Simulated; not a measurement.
# NbCs2Br6, r2SCAN +U: a self-consistent calculation at fixed positions

Program: an electronic-structure code (development build), plane waves with its own PAW datasets. The cell is a known structure type with other elements put in, at an estimated volume. It was generated, and needn't be a real material.

## Input

Lengths are in Å, energies in eV and positions fractional. Keys for the starting density, mixing and convergence are left out.

```yaml
crystal:
  lattice:
    - [0.0, 5.67683854, 5.67683854]
    - [5.67683854, 0.0, 5.67683854]
    - [5.67683854, 5.67683854, 0.0]
  symmetry: { detect: false, time_reversal: true }
  atoms:
    - { symbol: Nb, position: [0.0, 0.0, 0.0], spin: 1.0 }
    - { symbol: Cs, position: [0.25, 0.25, 0.25] }
    - { symbol: Cs, position: [0.75, 0.75, 0.75] }
    - { symbol: Br, position: [0.771556205, 0.228443795, 0.228443795] }
    - { symbol: Br, position: [0.228443795, 0.771556205, 0.771556205] }
    - { symbol: Br, position: [0.228443795, 0.771556205, 0.228443795] }
    - { symbol: Br, position: [0.771556205, 0.228443795, 0.771556205] }
    - { symbol: Br, position: [0.228443795, 0.228443795, 0.771556205] }
    - { symbol: Br, position: [0.771556205, 0.771556205, 0.228443795] }
kpoints:
  mp_grid: { grid: [3, 3, 3], shift: [0.0, 0.0, 0.0] }
magnetization:
  spin_polarized: true
scf:
  occupations: { method: gaussian, width: 0.0955 }
hamiltonian:
  pseudopotentials: { kind: paw }
  xc: r2scan
  hubbard:
    projectors: all-electron-ortho-atomic
    sites: [{ species: Nb, l: d, u_eff: 3.54 }]
basis:
  ecutwfc: 500
```

## Result

- Free energy: -32703.7297 eV per cell, -3633.7477 eV per atom (its zero depends on the PAW datasets)
- Energy extrapolated to zero smearing: -32703.7297 eV per cell
- Valence electrons: 73
- k-points at the start of the run: 14
- Spin: collinear
- Total spin moment of the cell: about 1.0 μB

Electrons near each atom are the smooth valence density's integral over a sphere (radii in Å: Nb 1.40, Cs 1.40, Br 1.40). The spheres may overlap, only waves up to 11 Å⁻¹ are summed, and the values aren't ionic charges. The spin moments are the program's own, from other spheres that don't overlap.

| Atom | Electrons | Spin moment, μB |
|---|---|---|
| Nb 1 | 11.00 | 0.76 |
| Cs 2 | 6.66 | 0.00 |
| Cs 3 | 6.66 | 0.00 |
| Br 4 | 6.13 | 0.00 |
| Br 5 | 6.13 | 0.00 |
| Br 6 | 6.13 | -0.01 |
| Br 7 | 6.13 | -0.01 |
| Br 8 | 6.13 | -0.01 |
| Br 9 | 6.13 | -0.01 |

Eigenvalues of the Hubbard occupation matrices (spin up; spin down):

- Nb 1 4d: 0.19 0.20 0.41 0.43 0.98; 0.13 0.16 0.17 0.38 0.38

Long-wave Fourier components of the smooth valence density, as its integral over the cell times exp(-iG·r), in electrons:

| h k l | d, Å | Re | Im |
|---|---|---|---|
| 1 1 1 | 6.555 | 15.6 | 0.00 |
| 0 1 0 | 6.555 | 15.6 | 0.00 |
| 1 0 0 | 6.555 | 15.6 | 0.00 |
| 0 0 1 | 6.555 | 15.6 | 0.00 |
| 0 1 1 | 5.677 | 9.13 | 0.00 |
| 1 0 1 | 5.677 | 9.24 | 0.00 |
| 1 1 0 | 5.677 | 9.25 | 0.00 |
| 1 1 2 | 4.014 | 9.70 | 0.00 |
| 1 -1 0 | 4.014 | 9.70 | 0.00 |
| 0 1 -1 | 4.014 | 9.83 | 0.00 |
| 1 0 -1 | 4.014 | 9.70 | 0.00 |
| 1 2 1 | 4.014 | 9.70 | 0.00 |
| 2 1 1 | 4.014 | 9.65 | 0.00 |
| 0 2 1 | 3.423 | 6.52 | 0.00 |

This state isn't known to be the ground state.
